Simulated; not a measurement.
# Sc2Y2Zn2, a composed functional: a self-consistent calculation at fixed positions

Program: an electronic-structure code (development build), plane waves with its own PAW datasets. The cell is a known structure type with other elements put in, at an estimated volume. It was generated, and needn't be a real material.

## Input

Lengths are in Å, energies in eV and positions fractional. Keys for the starting density, mixing and convergence are left out.

```yaml
crystal:
  lattice:
    - [0.0, 4.231612, 0.0]
    - [4.231612, 0.0, 0.0]
    - [2.115806, 2.115806, -7.773555]
  atoms:
    - { symbol: Sc, position: [0.5, 0.0, 0.0] }
    - { symbol: Sc, position: [0.0, 0.5, 0.0] }
    - { symbol: "Y", position: [0.326, 0.326, 0.348] }
    - { symbol: "Y", position: [0.674, 0.674, 0.652] }
    - { symbol: Zn, position: [0.124, 0.124, 0.752] }
    - { symbol: Zn, position: [0.876, 0.876, 0.248] }
kpoints:
  mp_grid: { grid: [5, 5, 3], shift: [0.5, 0.5, 0.5] }
magnetization:
  spin_polarized: false
scf:
  occupations: { method: fermi_dirac }
  lower_state_search: "off"
hamiltonian:
  pseudopotentials: { kind: paw }
  xc: { exchange: pbe, correlation: lda }
basis:
  ecutwfc: 420
```

## Result

- Free energy: -18806.2781 eV per cell, -3134.3797 eV per atom (its zero depends on the PAW datasets)
- Energy extrapolated to zero smearing: -18806.1022 eV per cell
- Valence electrons: 68
- k-points at the start of the run: 24
- Spin: not polarised

Electrons near each atom are the smooth valence density's integral over a sphere (radii in Å: Sc 1.40, Y 1.40, Zn 1.40). The spheres may overlap, only waves up to 11 Å⁻¹ are summed, and the values aren't ionic charges.

| Atom | Electrons |
|---|---|
| Sc 1 | 9.59 |
| Sc 2 | 9.59 |
| Y 3 | 8.85 |
| Y 4 | 8.85 |
| Zn 5 | 11.46 |
| Zn 6 | 11.46 |

Long-wave Fourier components of the smooth valence density, as its integral over the cell times exp(-iG·r), in electrons:

| h k l | d, Å | Re | Im |
|---|---|---|---|
| 0 0 1 | 7.774 | 9.13 | 0.00 |
| 0 1 0 | 4.083 | 7.47 | 0.00 |
| 0 1 1 | 4.083 | 7.47 | 0.00 |
| 1 0 0 | 4.083 | 7.47 | 0.00 |
| 1 0 1 | 4.083 | 7.47 | 0.00 |
| 0 0 2 | 3.887 | -8.55 | 0.00 |
| 0 1 2 | 3.278 | -0.99 | 0.00 |
| 0 1 -1 | 3.278 | -0.99 | 0.00 |
| 1 0 2 | 3.278 | -0.99 | 0.00 |
| 1 0 -1 | 3.278 | -0.99 | 0.00 |
| 1 1 1 | 2.992 | 14.7 | 0.00 |
| 1 -1 0 | 2.992 | 14.7 | 0.00 |
| 1 1 0 | 2.792 | -17.2 | 0.00 |
| 1 1 2 | 2.792 | -17.2 | 0.00 |

This state isn't known to be the ground state.
